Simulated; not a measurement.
# CH4, BLYP: a self-consistent calculation at fixed positions

Program: an electronic-structure code (development build), plane waves with its own PAW datasets. The system is an isolated atom, molecule or cluster in a periodic box.

## Input

Lengths are in Å, energies in eV and positions fractional. Keys for the starting density, mixing and convergence are left out.

```yaml
crystal:
  lattice:
    - [9.876586, 0.0, 0.0]
    - [0.0, 9.95758, 0.0]
    - [0.0, 0.0, 9.951661]
  atoms:
    - { symbol: C, position: [0.472237417, 0.49083247, 0.515663785] }
    - { symbol: H, position: [0.44121569, 0.416743396, 0.583008712] }
    - { symbol: H, position: [0.579839022, 0.507342933, 0.532188498] }
    - { symbol: H, position: [0.453217787, 0.464846862, 0.416991288] }
    - { symbol: H, position: [0.420160978, 0.583256604, 0.537545062] }
kpoints:
  mp_grid: { grid: [1, 1, 1], shift: [0.0, 0.0, 0.0] }
magnetization:
  spin_polarized: false
scf:
  occupations: { method: methfessel_paxton, width: 0.0388 }
  lower_state_search: "off"
hamiltonian:
  pseudopotentials: { kind: paw }
  xc: blyp
basis:
  ecutwfc: 420
```

## Result

- Free energy: -316.6244 eV per cell, -63.3249 eV per atom (its zero depends on the PAW datasets)
- Energy extrapolated to zero smearing: -316.6244 eV per cell
- Valence electrons: 8
- k-points at the start of the run: 1
- Spin: not polarised

Electrons near each atom are the smooth valence density's integral over a sphere (radii in Å: C 1.06, H 0.66). The spheres may overlap, only waves up to 11 Å⁻¹ are summed, and the values aren't ionic charges.

| Atom | Electrons |
|---|---|
| C 1 | 4.73 |
| H 2 | 0.94 |
| H 3 | 0.88 |
| H 4 | 0.95 |
| H 5 | 0.89 |

Long-wave Fourier components of the smooth valence density, as its integral over the cell times exp(-iG·r), in electrons:

| h k l | d, Å | Re | Im |
|---|---|---|---|
| 0 1 0 | 9.958 | -7.37 | -0.38 |
| 0 0 1 | 9.952 | -7.35 | 0.79 |
| 1 0 0 | 9.877 | -7.25 | -1.28 |
| 0 1 1 | 7.039 | 6.81 | -0.38 |
| 0 1 -1 | 7.039 | 6.75 | 0.98 |
| 1 1 0 | 7.012 | 6.64 | 1.51 |
| 1 -1 0 | 7.012 | 6.76 | 0.74 |
| 1 0 1 | 7.010 | 6.78 | 0.45 |
| 1 0 -1 | 7.010 | 6.56 | 1.84 |
| 1 1 1 | 5.732 | -6.25 | -0.72 |
| 1 1 -1 | 5.732 | -6.02 | -1.90 |
| 1 -1 1 | 5.732 | -6.26 | -0.09 |
| 1 -1 -1 | 5.732 | -6.16 | -1.31 |
| 0 2 0 | 4.979 | 5.79 | 0.66 |

This state isn't known to be the ground state.
